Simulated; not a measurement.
# Si2O6Na4, r2SCAN: a self-consistent calculation at fixed positions

Program: an electronic-structure code (development build), plane waves with its own PAW datasets. The cell is strained, with displaced atoms. It was generated, and needn't be a real material.

## Input

Lengths are in Å, energies in eV and positions fractional. Keys for the starting density, mixing and convergence are left out.

```yaml
crystal:
  lattice:
    - [0.005613, 6.061838, 0.039863]
    - [5.247279, -3.026057, -0.053075]
    - [0.030569, -0.031851, -4.819276]
  atoms:
    - { symbol: Si, position: [0.168975, 0.004849, 0.434456] }
    - { symbol: Si, position: [0.828966, 0.005637, 0.94876] }
    - { symbol: O, position: [0.416607, 0.259993, 0.478843] }
    - { symbol: O, position: [0.5938, 0.742319, 0.999931] }
    - { symbol: O, position: [0.16699, 0.741933, 0.49654] }
    - { symbol: O, position: [0.852885, 0.267657, 0.001739] }
    - { symbol: Na, position: [0.507531, 0.335065, 0.000592] }
    - { symbol: Na, position: [0.499558, 0.673037, 0.499934] }
    - { symbol: Na, position: [0.172558, 0.664334, 0.988868] }
    - { symbol: Na, position: [0.826839, 0.337663, 0.491594] }
    - { symbol: O, position: [0.085506, 0.998434, 0.094945] }
    - { symbol: O, position: [0.934908, 0.999429, 0.60874] }
kpoints:
  mp_grid: { grid: [4, 4, 4], shift: [0.0, 0.0, 0.0] }
magnetization:
  spin_polarized: false
scf:
  occupations: { method: fermi_dirac }
  lower_state_search: "off"
hamiltonian:
  pseudopotentials: { kind: paw }
  xc: r2scan
basis:
  ecutwfc: 500
```

## Result

- Free energy: -10658.4734 eV per cell, -888.2061 eV per atom (its zero depends on the PAW datasets)
- Energy extrapolated to zero smearing: -10658.4734 eV per cell
- Valence electrons: 80
- k-points at the start of the run: 36
- Spin: not polarised

Electrons near each atom are the smooth valence density's integral over a sphere (radii in Å: Si 1.40, O 0.95, Na 1.40). The spheres may overlap, only waves up to 11 Å⁻¹ are summed, and the values aren't ionic charges.

| Atom | Electrons |
|---|---|
| Si 1 | 7.45 |
| Si 2 | 7.24 |
| O 3 | 5.91 |
| O 4 | 5.90 |
| O 5 | 5.86 |
| O 6 | 5.90 |
| Na 7 | 8.43 |
| Na 8 | 8.43 |
| Na 9 | 8.43 |
| Na 10 | 8.41 |
| O 11 | 5.94 |
| O 12 | 5.94 |

Long-wave Fourier components of the smooth valence density, as the integral over the cell of the density times exp(-iG·r), in electrons:

| h k l | d, Å | Re | Im |
|---|---|---|---|
| 1 0 0 | 5.254 | 0.45 | -0.40 |
| 0 1 0 | 5.250 | -1.45 | 0.23 |
| 1 -1 0 | 5.245 | 0.39 | -0.61 |
| 0 0 1 | 4.819 | 0.35 | -0.64 |
| 1 -1 -1 | 3.580 | 4.57 | -0.06 |
| 0 1 1 | 3.573 | -1.55 | -0.02 |
| 1 0 -1 | 3.560 | 3.87 | -0.86 |
| 1 0 1 | 3.542 | -2.45 | 1.16 |
| 0 1 -1 | 3.528 | 1.22 | -0.51 |
| 1 -1 1 | 3.518 | -3.83 | -0.05 |
| 1 1 0 | 3.034 | 25.7 | -1.34 |
| 2 -1 0 | 3.031 | -24.0 | 0.59 |
| 1 -2 0 | 3.028 | 27.5 | -0.36 |
| 2 0 0 | 2.627 | 10.1 | -1.04 |

This state isn't known to be the ground state.
